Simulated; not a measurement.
# Pd5Sr, PBE: a self-consistent calculation at fixed positions

Program: an electronic-structure code (development build), plane waves with its own PAW datasets. The cell is strained, with displaced atoms. It was generated, and needn't be a real material.

## Input

Lengths are in Å, energies in eV and positions fractional. Keys for the starting density, mixing and convergence are left out.

```yaml
crystal:
  lattice:
    - [2.842379, 4.746235, -0.005525]
    - [-2.679337, 4.652102, -0.017027]
    - [0.009385, -0.010623, 4.409087]
  atoms:
    - { symbol: Pd, position: [0.339519, 0.319642, 0.007866] }
    - { symbol: Pd, position: [0.658961, 0.674143, 0.004963] }
    - { symbol: Pd, position: [0.499317, 0.488854, 0.500087] }
    - { symbol: Pd, position: [0.489367, 0.995859, 0.507636] }
    - { symbol: Pd, position: [0.004265, 0.496827, 0.511613] }
    - { symbol: Sr, position: [0.006881, 0.000185, 0.006608] }
kpoints:
  mp_grid: { grid: [4, 4, 4], shift: [0.0, 0.0, 0.0] }
magnetization:
  spin_polarized: false
scf:
  occupations: { method: fermi_dirac }
  lower_state_search: "off"
hamiltonian:
  pseudopotentials: { kind: paw }
  xc: pbe
basis:
  ecutwfc: 420
```

## Result

- Free energy: -38410.6972 eV per cell, -6401.7829 eV per atom (its zero depends on the PAW datasets)
- Energy extrapolated to zero smearing: -38410.6205 eV per cell
- Valence electrons: 100
- k-points at the start of the run: 36
- Spin: not polarised

Electrons near each atom are the smooth valence density's integral over a sphere (radii in Å: Pd 1.40, Sr 1.40). The spheres may overlap, only waves up to 11 Å⁻¹ are summed, and the values aren't ionic charges.

| Atom | Electrons |
|---|---|
| Pd 1 | 17.31 |
| Pd 2 | 17.28 |
| Pd 3 | 17.32 |
| Pd 4 | 17.35 |
| Pd 5 | 17.27 |
| Sr 6 | 8.04 |

Long-wave Fourier components of the smooth valence density, as its integral over the cell times exp(-iG·r), in electrons:

| h k l | d, Å | Re | Im |
|---|---|---|---|
| 1 0 0 | 4.832 | -24.2 | -1.86 |
| 1 1 0 | 4.697 | -23.5 | -0.86 |
| 0 1 0 | 4.689 | -21.2 | -1.22 |
| 0 0 1 | 4.409 | -7.85 | 0.32 |
| 1 0 1 | 3.259 | 3.98 | 1.57 |
| 1 0 -1 | 3.255 | 4.25 | 0.31 |
| 1 1 -1 | 3.223 | 4.22 | 0.76 |
| 0 1 -1 | 3.222 | 6.60 | 0.67 |
| 1 1 1 | 3.207 | 4.63 | -1.56 |
| 0 1 1 | 3.202 | 6.15 | 0.49 |
| 2 1 0 | 2.765 | 14.7 | 1.50 |
| 1 -1 0 | 2.760 | 14.7 | -1.13 |
| 1 2 0 | 2.684 | 14.5 | -1.89 |
| 2 0 0 | 2.416 | 23.6 | 0.46 |

This state isn't known to be the ground state.
